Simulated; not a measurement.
# Ba2FeMoO6, PBE: a self-consistent calculation at fixed positions

Program: an electronic-structure code (development build), plane waves with its own PAW datasets. The cell is a slab in vacuum. It was generated, and needn't be a real material.

## Input

Lengths are in Å, energies in eV and positions fractional. Keys for the starting density, mixing and convergence are left out.

```yaml
crystal:
  lattice:
    - [5.506658, 0.0, 0.0]
    - [-2.678795, -4.873093, 0.0]
    - [0.0, 0.0, 14.577711]
  atoms:
    - { symbol: Ba, position: [0.395082, 0.618672, 0.11571] }
    - { symbol: Ba, position: [0.052022, 0.965795, 0.287181] }
    - { symbol: Fe, position: [0.708425, 0.290129, 0.18699] }
    - { symbol: Mo, position: [0.06367, 0.92176, 0.037078] }
    - { symbol: O, position: [0.368701, 0.085638, 0.118919] }
    - { symbol: O, position: [0.876039, 0.142052, 0.129609] }
    - { symbol: O, position: [0.012787, 0.471133, 0.298344] }
    - { symbol: O, position: [0.501691, 0.407779, 0.295039] }
    - { symbol: O, position: [0.519439, 0.001012, 0.286199] }
    - { symbol: O, position: [0.877089, 0.626192, 0.119035] }
kpoints:
  mp_grid: { grid: [4, 4, 1], shift: [0.5, 0.0, 0.0] }
magnetization:
  spin_polarized: false
scf:
  occupations: { method: fermi_dirac }
  lower_state_search: "off"
hamiltonian:
  pseudopotentials: { kind: paw }
  xc: pbe
basis:
  ecutwfc: 420
```

## Result

- Free energy: -24734.1988 eV per cell, -2473.4199 eV per atom (its zero depends on the PAW datasets)
- Energy extrapolated to zero smearing: -24733.9697 eV per cell
- Valence electrons: 86
- k-points at the start of the run: 8
- Spin: not polarised

Electrons near each atom are the smooth valence density's integral over a sphere (radii in Å: Ba 1.40, Fe 1.40, Mo 1.40, O 0.95). The spheres may overlap, only waves up to 11 Å⁻¹ are summed, and the values aren't ionic charges.

| Atom | Electrons |
|---|---|
| Ba 1 | 7.40 |
| Ba 2 | 7.41 |
| Fe 3 | 16.61 |
| Mo 4 | 12.84 |
| O 5 | 5.69 |
| O 6 | 5.65 |
| O 7 | 5.35 |
| O 8 | 5.36 |
| O 9 | 5.41 |
| O 10 | 5.70 |

Long-wave Fourier components of the smooth valence density, as its integral over the cell times exp(-iG·r), in electrons:

| h k l | d, Å | Re | Im |
|---|---|---|---|
| 0 0 1 | 14.578 | 32.0 | -62.8 |
| 0 0 2 | 7.289 | -20.1 | -28.7 |
| 0 1 0 | 4.873 | 7.32 | -9.74 |
| 0 0 3 | 4.859 | -3.06 | -3.06 |
| 1 0 0 | 4.826 | 5.97 | 7.10 |
| 1 -1 0 | 4.763 | -6.96 | -18.2 |
| 0 1 1 | 4.622 | -5.34 | 0.90 |
| 0 1 -1 | 4.622 | 20.8 | 2.30 |
| 1 0 1 | 4.581 | 16.8 | 2.05 |
| 1 0 -1 | 4.581 | -2.49 | 0.24 |
| 1 -1 1 | 4.527 | -9.66 | 1.48 |
| 1 -1 -1 | 4.527 | 12.7 | -19.7 |
| 0 1 2 | 4.051 | 3.12 | 13.2 |
| 0 1 -2 | 4.051 | 12.6 | 18.2 |

This state isn't known to be the ground state.
